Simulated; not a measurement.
# FeO3Ba, a composed functional: a self-consistent calculation at fixed positions

Program: an electronic-structure code (development build), plane waves with its own PAW datasets. The cell is strained, with displaced atoms. It was generated, and needn't be a real material.

## Input

Lengths are in Å, energies in eV and positions fractional. Keys for the starting density, mixing and convergence are left out.

```yaml
crystal:
  lattice:
    - [4.127492, 0.000549, 0.017139]
    - [0.000549, 4.123705, 0.038195]
    - [0.017139, 0.038195, 3.896125]
  atoms:
    - { symbol: Fe, position: [0.497131, 0.514945, 0.541185], spin: 4.0 }
    - { symbol: O, position: [0.482872, 0.52887, 0.974967], spin: 0.0 }
    - { symbol: O, position: [0.975629, 0.487494, 0.493429], spin: 0.0 }
    - { symbol: O, position: [0.500965, 0.943143, 0.506611], spin: 0.0 }
    - { symbol: Ba, position: [0.975733, 0.955539, 0.999878], spin: 0.0 }
kpoints:
  mp_grid: { grid: [3, 3, 3], shift: [0, 0, 0] }
magnetization:
  spin_polarized: true
scf:
  occupations: { method: fermi_dirac }
hamiltonian:
  pseudopotentials: { kind: paw }
  xc:
    exchange: pbe
    correlation: pbe
    exx: [{ coeff: 0.174, omega: 0.526 }, { coeff: 0.088 }]
basis:
  ecutwfc: 420
```

## Result

The hybrid ran on the mesh above. Its free energy and density were then corrected to a 4×5×5 mesh, by adding the change that a PBE run showed between the two meshes.

- Free energy: -12135.3909 eV per cell, -2427.0782 eV per atom (its zero depends on the PAW datasets)
- Valence electrons: 44
- k-points at the start of the run: 14
- Spin: collinear
- Total spin moment of the cell: about 4.0 μB

Electrons near each atom are the smooth valence density's integral over a sphere (radii in Å: Fe 1.40, O 0.95, Ba 1.40). The spheres may overlap, only waves up to 11 Å⁻¹ are summed, and the values aren't ionic charges. The spin moments are the program's own, from other spheres that don't overlap.

| Atom | Electrons | Spin moment, μB |
|---|---|---|
| Fe 1 | 16.58 | 3.03 |
| O 2 | 5.74 | 0.16 |
| O 3 | 5.62 | 0.05 |
| O 4 | 5.68 | 0.12 |
| Ba 5 | 7.41 | 0.01 |

Long-wave Fourier components of the smooth valence density, as the integral over the cell of the density times exp(-iG·r), in electrons:

| h k l | d, Å | Re | Im |
|---|---|---|---|
| 1 0 0 | 4.127 | -12.6 | 0.89 |
| 0 1 0 | 4.123 | -13.0 | 5.11 |
| 0 0 1 | 3.896 | -12.2 | 4.06 |
| 1 1 0 | 2.917 | 9.80 | -2.40 |
| 1 -1 0 | 2.917 | 9.77 | 3.35 |
| 0 1 1 | 2.859 | 8.99 | -3.69 |
| 1 0 1 | 2.845 | 9.41 | -4.35 |
| 1 0 -1 | 2.821 | 9.02 | 3.31 |
| 0 1 -1 | 2.805 | 9.73 | 2.51 |
| 1 1 1 | 2.357 | 3.45 | 6.45 |
| 1 -1 -1 | 2.343 | 3.78 | -4.30 |
| 1 -1 1 | 2.326 | 2.70 | 1.73 |
| 1 1 -1 | 2.313 | 2.78 | 0.27 |
| 2 0 0 | 2.064 | 18.9 | 2.23 |

This state isn't known to be the ground state. The atoms' spin moments are those before the correction to the finer mesh. A hybrid can settle in a wrong state on a partly filled d or f shell, so these values are doubtful.
